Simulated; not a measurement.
# TbAu2TmPb3, PBE: a self-consistent calculation at fixed positions

Program: an electronic-structure code (development build), plane waves with its own PAW datasets. The cell is a stack of two films. It was generated, and needn't be a real material.

## Input

Lengths are in Å, energies in eV and positions fractional. Keys for the starting density, mixing and convergence are left out.

```yaml
crystal:
  lattice:
    - [5.138639, 0.000283, 0.000399]
    - [-0.000282, -5.119342, -0.000244]
    - [0.000611, 0.000374, 7.863096]
  atoms:
    - { symbol: Tb, position: [0.227686, 0.362658, 0.121843] }
    - { symbol: Au, position: [0.244084, 0.761106, 0.311837] }
    - { symbol: Au, position: [0.718982, 0.125898, 0.164165] }
    - { symbol: Tm, position: [0.816077, 0.3464, 0.79091] }
    - { symbol: Pb, position: [0.253625, 0.812944, 0.811791] }
    - { symbol: Pb, position: [0.314737, 0.263241, 0.558183] }
    - { symbol: Pb, position: [0.790011, 0.752606, 0.483104] }
kpoints:
  mp_grid: { grid: [4, 4, 3], shift: [0.5, 0.5, 0.0] }
magnetization:
  spin_polarized: false
scf:
  occupations: { method: fermi_dirac }
  lower_state_search: "off"
hamiltonian:
  pseudopotentials: { kind: paw }
  xc: pbe
basis:
  ecutwfc: 420
```

## Result

- Free energy: -84868.9496 eV per cell, -12124.1357 eV per atom (its zero depends on the PAW datasets)
- Energy extrapolated to zero smearing: -84868.3091 eV per cell
- Valence electrons: 122
- k-points at the start of the run: 24
- Spin: not polarised

Electrons near each atom are the smooth valence density's integral over a sphere (radii in Å: Tb 1.40, Au 1.40, Tm 1.40, Pb 1.40). The spheres may overlap, only waves up to 11 Å⁻¹ are summed, and the values aren't ionic charges.

| Atom | Electrons |
|---|---|
| Tb 1 | 16.98 |
| Au 2 | 17.93 |
| Au 3 | 17.80 |
| Tm 4 | 20.85 |
| Pb 5 | 12.03 |
| Pb 6 | 12.05 |
| Pb 7 | 12.01 |

Long-wave Fourier components of the smooth valence density, as its integral over the cell times exp(-iG·r), in electrons:

| h k l | d, Å | Re | Im |
|---|---|---|---|
| 0 0 1 | 7.863 | 0.85 | -7.97 |
| 1 0 0 | 5.139 | 5.73 | -8.11 |
| 0 1 0 | 5.119 | -5.45 | -13.2 |
| 1 0 1 | 4.302 | -11.1 | 8.23 |
| 1 0 -1 | 4.301 | 16.7 | -3.62 |
| 0 1 -1 | 4.290 | -10.1 | -9.56 |
| 0 1 1 | 4.290 | 5.52 | -30.2 |
| 0 0 2 | 3.932 | -22.4 | -5.39 |
| 1 -1 0 | 3.627 | -24.3 | 4.54 |
| 1 1 0 | 3.627 | 10.8 | 6.03 |
| 1 -1 1 | 3.294 | 0.77 | 7.43 |
| 1 -1 -1 | 3.293 | -34.6 | 19.1 |
| 1 1 1 | 3.293 | 39.8 | 2.68 |
| 1 1 -1 | 3.293 | -17.9 | -3.12 |

This state isn't known to be the ground state.
